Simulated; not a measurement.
# LuO3Co, HSE06: a self-consistent calculation at fixed positions

Program: an electronic-structure code (development build), plane waves with its own PAW datasets. The cell is a known structure type with other elements put in, then strained and with its atoms displaced. It was generated, and needn't be a real material.

## Input

Lengths are in Å, energies in eV and positions fractional. Keys for the starting density, mixing and convergence are left out.

```yaml
crystal:
  lattice:
    - [3.683141, -0.034247, -0.087365]
    - [-0.034247, 3.674592, -0.074026]
    - [-0.087365, -0.074026, 3.521231]
  atoms:
    - { symbol: Lu, position: [0.998239, 0.014838, 0.991255], spin: 0.0 }
    - { symbol: O, position: [0.520256, 0.495279, 0.015123], spin: 0.0 }
    - { symbol: O, position: [0.00752, 0.520671, 0.482345], spin: 0.0 }
    - { symbol: O, position: [0.527901, 0.983629, 0.504426], spin: 0.0 }
    - { symbol: Co, position: [0.47143, 0.475129, 0.486694], spin: 3.0 }
kpoints:
  mp_grid: { grid: [3, 3, 3], shift: [0, 0, 0] }
magnetization:
  spin_polarized: true
scf:
  occupations: { method: fermi_dirac }
hamiltonian:
  pseudopotentials: { kind: paw }
  xc: hse06
basis:
  ecutwfc: 420
```

## Result

The hybrid ran on the mesh above. Its free energy and density were then corrected to a 5×5×5 mesh, by adding the change that a PBE run showed between the two meshes.

- Free energy: -21560.6891 eV per cell, -4312.1378 eV per atom (its zero depends on the PAW datasets)
- Valence electrons: 60
- k-points at the start of the run: 14
- Spin: collinear, with every site's spin moment under 0.01 μB

Electrons near each atom are the smooth valence density's integral over a sphere (radii in Å: Lu 1.40, O 0.95, Co 1.39). The spheres may overlap, only waves up to 11 Å⁻¹ are summed, and the values aren't ionic charges.

| Atom | Electrons |
|---|---|
| Lu 1 | 22.71 |
| O 2 | 5.92 |
| O 3 | 5.86 |
| O 4 | 5.83 |
| Co 5 | 19.21 |

Long-wave Fourier components of the smooth valence density, as its integral over the cell times exp(-iG·r), in electrons:

| h k l | d, Å | Re | Im |
|---|---|---|---|
| 1 0 0 | 3.679 | 0.69 | -0.93 |
| 0 1 0 | 3.672 | 0.46 | -2.87 |
| 0 0 1 | 3.516 | 0.40 | -0.97 |
| 1 -1 0 | 2.626 | 23.3 | 2.08 |
| 1 0 -1 | 2.607 | 23.1 | 0.64 |
| 0 1 -1 | 2.594 | 22.8 | -3.50 |
| 1 1 0 | 2.573 | 22.3 | 3.17 |
| 0 1 1 | 2.488 | 22.1 | 1.98 |
| 1 0 1 | 2.482 | 22.0 | 3.76 |
| 1 1 -1 | 2.143 | 13.5 | -5.54 |
| 1 -1 -1 | 2.109 | 13.0 | 0.14 |
| 1 -1 1 | 2.099 | 12.6 | -0.18 |
| 1 1 1 | 2.016 | 13.1 | -5.44 |
| 2 0 0 | 1.840 | 27.5 | 1.51 |

This state isn't known to be the ground state. A hybrid can settle in a wrong state on a partly filled d or f shell, so these values are doubtful.
